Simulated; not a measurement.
# In2Cl2Te2, PBE: a self-consistent calculation at fixed positions

Program: an electronic-structure code (development build), plane waves with its own PAW datasets. The cell is a known structure type with other elements put in, at an estimated volume. It was generated, and needn't be a real material.

## Input

Lengths are in Å, energies in eV and positions fractional. Keys for the starting density, mixing and convergence are left out.

```yaml
crystal:
  lattice:
    - [4.345832, 0.0, 0.0]
    - [0.0, 4.345832, 0.0]
    - [0.0, 0.0, 7.660989]
  atoms:
    - { symbol: In, position: [0.0, 0.5, 0.205] }
    - { symbol: In, position: [0.5, 0.0, 0.795] }
    - { symbol: Cl, position: [0.0, 0.5, 0.65] }
    - { symbol: Cl, position: [0.5, 0.0, 0.35] }
    - { symbol: Te, position: [0.5, 0.5, 0.0] }
    - { symbol: Te, position: [0.0, 0.0, 0.0] }
kpoints:
  mp_grid: { grid: [4, 4, 3], shift: [0.5, 0.5, 0.5] }
magnetization:
  spin_polarized: false
scf:
  occupations: { method: gaussian, width: 0.0123 }
  lower_state_search: "off"
hamiltonian:
  pseudopotentials: { kind: paw }
  xc: pbe
basis:
  ecutwfc: 420
```

## Result

- Free energy: -27312.1733 eV per cell, -4552.0289 eV per atom (its zero depends on the PAW datasets)
- Energy extrapolated to zero smearing: -27312.1733 eV per cell
- Valence electrons: 72
- k-points at the start of the run: 6
- Spin: not polarised

Electrons near each atom are the smooth valence density's integral over a sphere (radii in Å: In 1.40, Cl 1.28, Te 1.40). The spheres may overlap, only waves up to 11 Å⁻¹ are summed, and the values aren't ionic charges.

| Atom | Electrons |
|---|---|
| In 1 | 11.60 |
| In 2 | 11.60 |
| Cl 3 | 6.14 |
| Cl 4 | 6.14 |
| Te 5 | 14.41 |
| Te 6 | 14.41 |

Long-wave Fourier components of the smooth valence density, as its integral over the cell times exp(-iG·r), in electrons:

| h k l | d, Å | Re | Im |
|---|---|---|---|
| 0 0 1 | 7.661 | 27.9 | 0.00 |
| 0 0 2 | 3.830 | 4.45 | 0.00 |
| 0 1 1 | 3.780 | 0.00 | 9.65 |
| 0 1 -1 | 3.780 | 0.00 | -9.65 |
| 1 0 1 | 3.780 | 0.00 | -9.65 |
| 1 0 -1 | 3.780 | 0.00 | 9.65 |
| 1 1 0 | 3.073 | -3.39 | 0.00 |
| 1 -1 0 | 3.073 | -3.39 | 0.00 |
| 0 1 2 | 2.874 | 0.00 | 14.2 |
| 0 1 -2 | 2.874 | 0.00 | -14.2 |
| 1 0 2 | 2.874 | 0.00 | -14.2 |
| 1 0 -2 | 2.874 | 0.00 | 14.2 |
| 1 1 1 | 2.852 | 17.7 | 0.00 |
| 1 1 -1 | 2.852 | 17.7 | 0.00 |

This state isn't known to be the ground state.
